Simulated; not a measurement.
# ZrB, r2SCAN: a self-consistent calculation at fixed positions

Program: an electronic-structure code (development build), plane waves with its own PAW datasets. The cell matches entry 9008776 of the Crystallography Open Database, at 0.963 times its volume per atom.

## Input

Lengths are in Å, energies in eV and positions fractional. Keys for the starting density, mixing and convergence are left out.

```yaml
crystal:
  lattice:
    - [0.0, 2.2958557, 2.2958557]
    - [2.2958557, 0.0, 2.2958557]
    - [2.2958557, 2.2958557, 0.0]
  atoms:
    - { symbol: Zr, position: [0.0, 0.0, 0.0] }
    - { symbol: B, position: [0.5, 0.5, 0.5] }
kpoints:
  mp_grid: { grid: [7, 7, 7], shift: [0.0, 0.0, 0.0] }
magnetization:
  spin_polarized: false
scf:
  occupations: { method: fermi_dirac, width: 0.0502 }
  lower_state_search: "off"
hamiltonian:
  pseudopotentials: { kind: paw }
  xc: r2scan
basis:
  ecutwfc: 500
```

## Result

- Free energy: -4351.7604 eV per cell, -2175.8802 eV per atom (its zero depends on the PAW datasets)
- Energy extrapolated to zero smearing: -4351.7530 eV per cell
- Valence electrons: 15
- k-points at the start of the run: 20
- Spin: not polarised

Electrons near each atom are the smooth valence density's integral over a sphere (radii in Å: Zr 1.40, B 1.15). The spheres may overlap, only waves up to 11 Å⁻¹ are summed, and the values aren't ionic charges.

| Atom | Electrons |
|---|---|
| Zr 1 | 10.60 |
| B 2 | 3.14 |

Long-wave Fourier components of the smooth valence density, as its integral over the cell times exp(-iG·r), in electrons:

| h k l | d, Å | Re | Im |
|---|---|---|---|
| 0 0 1 | 2.651 | 3.93 | 0.00 |
| 0 1 0 | 2.651 | 3.93 | 0.00 |
| 1 0 0 | 2.651 | 3.93 | 0.00 |
| 1 1 1 | 2.651 | 3.93 | 0.00 |
| 0 1 1 | 2.296 | 4.89 | 0.00 |
| 1 0 1 | 2.296 | 4.89 | 0.00 |
| 1 1 0 | 2.296 | 4.89 | 0.00 |
| 1 2 1 | 1.623 | 2.01 | 0.00 |
| 2 1 1 | 1.623 | 2.01 | 0.00 |
| 0 1 -1 | 1.623 | 2.01 | 0.00 |
| 1 0 -1 | 1.623 | 2.01 | 0.00 |
| 1 1 2 | 1.623 | 2.01 | 0.00 |
| 1 -1 0 | 1.623 | 2.01 | 0.00 |
| 0 1 2 | 1.385 | 1.04 | 0.00 |

This state isn't known to be the ground state.
